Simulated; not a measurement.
# B6Ni3Er2, PBE: a self-consistent calculation at fixed positions

Program: an electronic-structure code (development build), plane waves with its own PAW datasets. The cell is a slab in vacuum. It was generated, and needn't be a real material.

## Input

Lengths are in Å, energies in eV and positions fractional. Keys for the starting density, mixing and convergence are left out.

```yaml
crystal:
  lattice:
    - [5.422358, 0.0, 0.0]
    - [0.029887, -3.483738, 0.0]
    - [0.0, 0.0, 15.550327]
  atoms:
    - { symbol: B, position: [0.249923, 0.512001, 0.185172] }
    - { symbol: B, position: [0.513691, 0.527922, 0.307754] }
    - { symbol: Ni, position: [0.932085, 0.531929, 0.060998] }
    - { symbol: B, position: [0.377628, 0.492422, 0.089272] }
    - { symbol: B, position: [0.546868, 0.476077, 0.027506] }
    - { symbol: B, position: [0.967537, 0.562321, 0.215847] }
    - { symbol: B, position: [0.761979, 0.562203, 0.28741] }
    - { symbol: Ni, position: [0.170535, 0.984788, 0.144523] }
    - { symbol: Ni, position: [0.618758, 0.042208, 0.341528] }
    - { symbol: Er, position: [0.097424, 0.068217, 0.325253] }
    - { symbol: Er, position: [0.635747, 0.057017, 0.151383] }
  symmetry: { detect: false, time_reversal: true }
kpoints:
  mp_grid: { grid: [4, 5, 1], shift: [0.0, 0.5, 0.0] }
magnetization:
  spin_polarized: true
scf:
  occupations: { method: fermi_dirac, width: 0.0931 }
  lower_state_search: "off"
hamiltonian:
  pseudopotentials: { kind: paw }
  xc: pbe
basis:
  ecutwfc: 420
```

## Result

- Free energy: -42624.0316 eV per cell, -3874.9120 eV per atom (its zero depends on the PAW datasets)
- Energy extrapolated to zero smearing: -42623.8925 eV per cell
- Valence electrons: 116
- k-points at the start of the run: 11
- Spin: collinear
- Total spin moment of the cell: about 5.4 μB

Electrons near each atom are the smooth valence density's integral over a sphere (radii in Å: B 1.15, Ni 1.38, Er 1.40). The spheres may overlap, only waves up to 11 Å⁻¹ are summed, and the values aren't ionic charges. The spin moments are the program's own, from other spheres that don't overlap.

| Atom | Electrons | Spin moment, μB |
|---|---|---|
| B 1 | 3.61 | 0.00 |
| B 2 | 3.50 | 0.00 |
| Ni 3 | 17.52 | 0.07 |
| B 4 | 3.77 | 0.00 |
| B 5 | 3.08 | -0.01 |
| B 6 | 3.39 | 0.00 |
| B 7 | 3.80 | 0.00 |
| Ni 8 | 18.46 | 0.01 |
| Ni 9 | 18.24 | 0.06 |
| Er 10 | 20.09 | 2.57 |
| Er 11 | 20.25 | 2.67 |

Long-wave Fourier components of the smooth valence density, as its integral over the cell times exp(-iG·r), in electrons:

| h k l | d, Å | Re | Im |
|---|---|---|---|
| 0 0 1 | 15.550 | 26.0 | -85.5 |
| 0 0 2 | 7.775 | -22.4 | -19.0 |
| 1 0 0 | 5.422 | 9.65 | 6.79 |
| 0 0 3 | 5.183 | 10.2 | -24.1 |
| 1 0 1 | 5.120 | 11.2 | -1.80 |
| 1 0 -1 | 5.120 | 6.13 | 6.37 |
| 1 0 2 | 4.447 | 3.88 | -0.86 |
| 1 0 -2 | 4.447 | 6.68 | 9.43 |
| 0 0 4 | 3.888 | -38.5 | -27.9 |
| 1 0 3 | 3.747 | 12.5 | 1.50 |
| 1 0 -3 | 3.747 | 3.14 | 12.0 |
| 0 1 0 | 3.484 | 33.3 | -10.2 |
| 0 1 1 | 3.400 | -22.4 | -29.9 |
| 0 1 -1 | 3.400 | -3.03 | 39.6 |

This state isn't known to be the ground state. An open f shell has many self-consistent states, and a run often ends in a higher one.
